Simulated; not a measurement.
# Rh2YS2, LDA with spin-orbit coupling: a self-consistent calculation at fixed positions

Program: an electronic-structure code (development build), plane waves with its own PAW datasets. The cell is a known structure type with other elements put in, at an estimated volume. It was generated, and needn't be a real material.

## Input

Lengths are in Å, energies in eV and positions fractional. Keys for the starting density, mixing and convergence are left out.

```yaml
crystal:
  lattice:
    - [0.0, 4.25178553, 0.0]
    - [4.25178553, 0.0, 0.0]
    - [2.12589327, 2.12589327, -5.23150386]
  atoms:
    - { symbol: Rh, position: [0.75, 0.25, 0.5], spin: 1, spin_axis: [0.35233, 0.35233, -0.86702] }
    - { symbol: Rh, position: [0.25, 0.75, 0.5], spin: 1, spin_axis: [0.35233, 0.35233, -0.86702] }
    - { symbol: "Y", position: [0.0, 0.0, 0.0] }
    - { symbol: S, position: [0.375, 0.375, 0.25] }
    - { symbol: S, position: [0.625, 0.625, 0.75] }
kpoints:
  mp_grid: { grid: [5, 5, 4], shift: [0.0, 0.0, 0.5] }
magnetization:
  noncollinear: true
  spin_orbit: true
scf:
  occupations: { method: cold, width: 0.1359 }
hamiltonian:
  pseudopotentials: { kind: paw_fr }
  xc: lda
basis:
  ecutwfc: 420
```

## Result

- Free energy: -18048.8004 eV per cell, -3609.7601 eV per atom (its zero depends on the PAW datasets)
- Energy extrapolated to zero smearing: -18048.8030 eV per cell
- Valence electrons: 57
- k-points at the start of the run: 30
- Spin: spinor wavefunctions
- Total spin moment of the cell: about (0.0, 0.0, -0.6) μB

Electrons near each atom are the smooth valence density's integral over a sphere (radii in Å: Rh 1.40, Y 1.40, S 1.32). The spheres may overlap, only waves up to 11 Å⁻¹ are summed, and the values aren't ionic charges. The spin moments are the program's own, under a smooth weight round each atom that overlaps its neighbours', so an atom can show some of a neighbour's spin and they needn't add up to the total.

| Atom | Electrons | Spin moment (x, y, z), μB |
|---|---|---|
| Rh 1 | 16.24 | 0.00, 0.00, -0.24 |
| Rh 2 | 16.24 | 0.00, 0.00, -0.24 |
| Y 3 | 8.69 | 0.00, 0.00, 0.01 |
| S 4 | 5.36 | 0.00, 0.00, -0.03 |
| S 5 | 5.36 | 0.00, 0.00, -0.03 |

Long-wave Fourier components of the smooth valence density, as its integral over the cell times exp(-iG·r), in electrons:

| h k l | d, Å | Re | Im |
|---|---|---|---|
| 0 0 1 | 5.231 | -20.8 | 0.00 |
| 0 1 1 | 3.939 | 1.54 | 0.00 |
| 1 0 1 | 3.939 | 1.54 | 0.00 |
| 0 1 0 | 3.939 | 1.55 | 0.00 |
| 1 0 0 | 3.939 | 1.55 | 0.00 |
| 1 -1 0 | 3.006 | -11.2 | 0.00 |
| 1 1 1 | 3.006 | -11.2 | 0.00 |
| 0 1 2 | 2.696 | 7.38 | 0.00 |
| 1 0 2 | 2.696 | 7.38 | 0.00 |
| 0 1 -1 | 2.696 | 7.38 | 0.00 |
| 1 0 -1 | 2.696 | 7.38 | 0.00 |
| 0 0 2 | 2.616 | 19.2 | 0.00 |
| 1 1 2 | 2.607 | 23.2 | 0.00 |
| 1 -1 1 | 2.607 | 23.2 | 0.00 |

This state isn't known to be the ground state.
